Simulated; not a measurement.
# La3Si3GeLi4, r2SCAN with spin-orbit coupling: a self-consistent calculation at fixed positions

Program: an electronic-structure code (development build), plane waves with its own PAW datasets. The cell is a crystal's, with a point defect. It was generated, and needn't be a real material.

## Input

Lengths are in Å, energies in eV and positions fractional. Keys for the starting density, mixing and convergence are left out.

```yaml
crystal:
  lattice:
    - [-0.009162, 6.901313, -0.043908]
    - [4.432328, -0.005963, 0.02267]
    - [2.173902, 3.495174, -7.326613]
  atoms:
    - { symbol: La, position: [0.993286, 0.015795, 0.987975] }
    - { symbol: La, position: [0.378154, 0.867715, 0.249407] }
    - { symbol: La, position: [0.647201, 0.120975, 0.723279] }
    - { symbol: Si, position: [0.69019, 0.525229, 0.005304] }
    - { symbol: Ge, position: [0.306732, 0.482877, 0.979983] }
    - { symbol: Si, position: [0.253181, 0.196438, 0.571565] }
    - { symbol: Si, position: [0.805904, 0.826222, 0.424995] }
    - { symbol: Li, position: [0.650521, 0.324878, 0.332533] }
    - { symbol: Li, position: [0.050508, 0.361204, 0.317149] }
    - { symbol: Li, position: [0.384525, 0.63958, 0.670924] }
    - { symbol: Li, position: [0.006139, 0.679698, 0.659679] }
kpoints:
  mp_grid: { grid: [3, 4, 3], shift: [0.0, 0.0, 0.0] }
magnetization:
  noncollinear: true
  spin_orbit: true
scf:
  occupations: { method: fermi_dirac, width: 0.0126 }
hamiltonian:
  pseudopotentials: { kind: paw_fr }
  xc: r2scan
basis:
  ecutwfc: 500
```

## Result

- Free energy: -25795.3502 eV per cell, -2345.0318 eV per atom (its zero depends on the PAW datasets)
- Energy extrapolated to zero smearing: -25795.3492 eV per cell
- Valence electrons: 71
- k-points at the start of the run: 19
- Spin: spinor wavefunctions, with every site's spin moment under 0.01 μB

Electrons near each atom are the smooth valence density's integral over a sphere (radii in Å: La 1.40, Si 1.40, Ge 1.40, Li 1.40). The spheres may overlap, only waves up to 11 Å⁻¹ are summed, and the values aren't ionic charges.

| Atom | Electrons |
|---|---|
| La 1 | 8.23 |
| La 2 | 8.20 |
| La 3 | 8.22 |
| Si 4 | 3.32 |
| Ge 5 | 13.07 |
| Si 6 | 3.21 |
| Si 7 | 3.23 |
| Li 8 | 2.96 |
| Li 9 | 2.89 |
| Li 10 | 3.06 |
| Li 11 | 2.85 |

Long-wave Fourier components of the smooth valence density, as its integral over the cell times exp(-iG·r), in electrons:

| h k l | d, Å | Re | Im |
|---|---|---|---|
| 0 0 1 | 7.315 | 12.6 | 1.87 |
| 1 0 1 | 6.273 | -3.43 | -9.20 |
| 1 0 0 | 6.211 | -5.69 | -8.53 |
| 0 1 0 | 4.254 | -1.55 | -1.29 |
| 0 1 1 | 4.230 | -2.90 | -1.47 |
| 1 0 2 | 4.007 | 7.30 | -6.52 |
| 1 0 -1 | 3.959 | 3.84 | -8.81 |
| 1 -1 0 | 3.734 | 1.30 | 10.1 |
| 1 1 1 | 3.725 | -3.13 | 8.09 |
| 0 0 2 | 3.658 | 4.79 | 1.32 |
| 2 0 1 | 3.450 | 1.65 | 5.22 |
| 1 -1 1 | 3.347 | 7.96 | 10.5 |
| 1 1 0 | 3.322 | 7.25 | 9.69 |
| 1 1 2 | 3.317 | 4.28 | 9.49 |

This state isn't known to be the ground state.
